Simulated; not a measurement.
# YRh, PBE: a self-consistent calculation at fixed positions

Program: an electronic-structure code (development build), plane waves with its own PAW datasets. The cell is a known structure type with other elements put in, at an estimated volume. It was generated, and needn't be a real material.

## Input

Lengths are in Å, energies in eV and positions fractional. Keys for the starting density, mixing and convergence are left out.

```yaml
crystal:
  lattice:
    - [3.4016, 0.0, 0.0]
    - [0.0, 3.4016, 0.0]
    - [0.0, 0.0, 3.4016]
  atoms:
    - { symbol: "Y", position: [0.0, 0.0, 0.0] }
    - { symbol: Rh, position: [0.5, 0.5, 0.5] }
kpoints:
  mp_grid: { grid: [5, 5, 5], shift: [0.0, 0.0, 0.0] }
magnetization:
  spin_polarized: false
scf:
  occupations: { method: fermi_dirac }
  lower_state_search: "off"
hamiltonian:
  pseudopotentials: { kind: paw }
  xc: pbe
basis:
  ecutwfc: 420
```

## Result

- Free energy: -10253.3299 eV per cell, -5126.6649 eV per atom (its zero depends on the PAW datasets)
- Energy extrapolated to zero smearing: -10253.3258 eV per cell
- Valence electrons: 28
- k-points at the start of the run: 10
- Spin: not polarised

Electrons near each atom are the smooth valence density's integral over a sphere (radii in Å: Y 1.40, Rh 1.40). The spheres may overlap, only waves up to 11 Å⁻¹ are summed, and the values aren't ionic charges.

| Atom | Electrons |
|---|---|
| Y 1 | 9.02 |
| Rh 2 | 16.26 |

Long-wave Fourier components of the smooth valence density, as its integral over the cell times exp(-iG·r), in electrons:

| h k l | d, Å | Re | Im |
|---|---|---|---|
| 0 0 1 | 3.402 | -5.83 | 0.00 |
| 0 1 0 | 3.402 | -5.83 | 0.00 |
| 1 0 0 | 3.402 | -5.83 | 0.00 |
| 0 1 1 | 2.405 | 12.5 | 0.00 |
| 0 1 -1 | 2.405 | 12.5 | 0.00 |
| 1 0 1 | 2.405 | 12.5 | 0.00 |
| 1 0 -1 | 2.405 | 12.5 | 0.00 |
| 1 1 0 | 2.405 | 12.5 | 0.00 |
| 1 -1 0 | 2.405 | 12.5 | 0.00 |
| 1 1 1 | 1.964 | -3.64 | 0.00 |
| 1 1 -1 | 1.964 | -3.64 | 0.00 |
| 1 -1 1 | 1.964 | -3.64 | 0.00 |
| 1 -1 -1 | 1.964 | -3.64 | 0.00 |
| 0 0 2 | 1.701 | 6.88 | 0.00 |

This state isn't known to be the ground state.
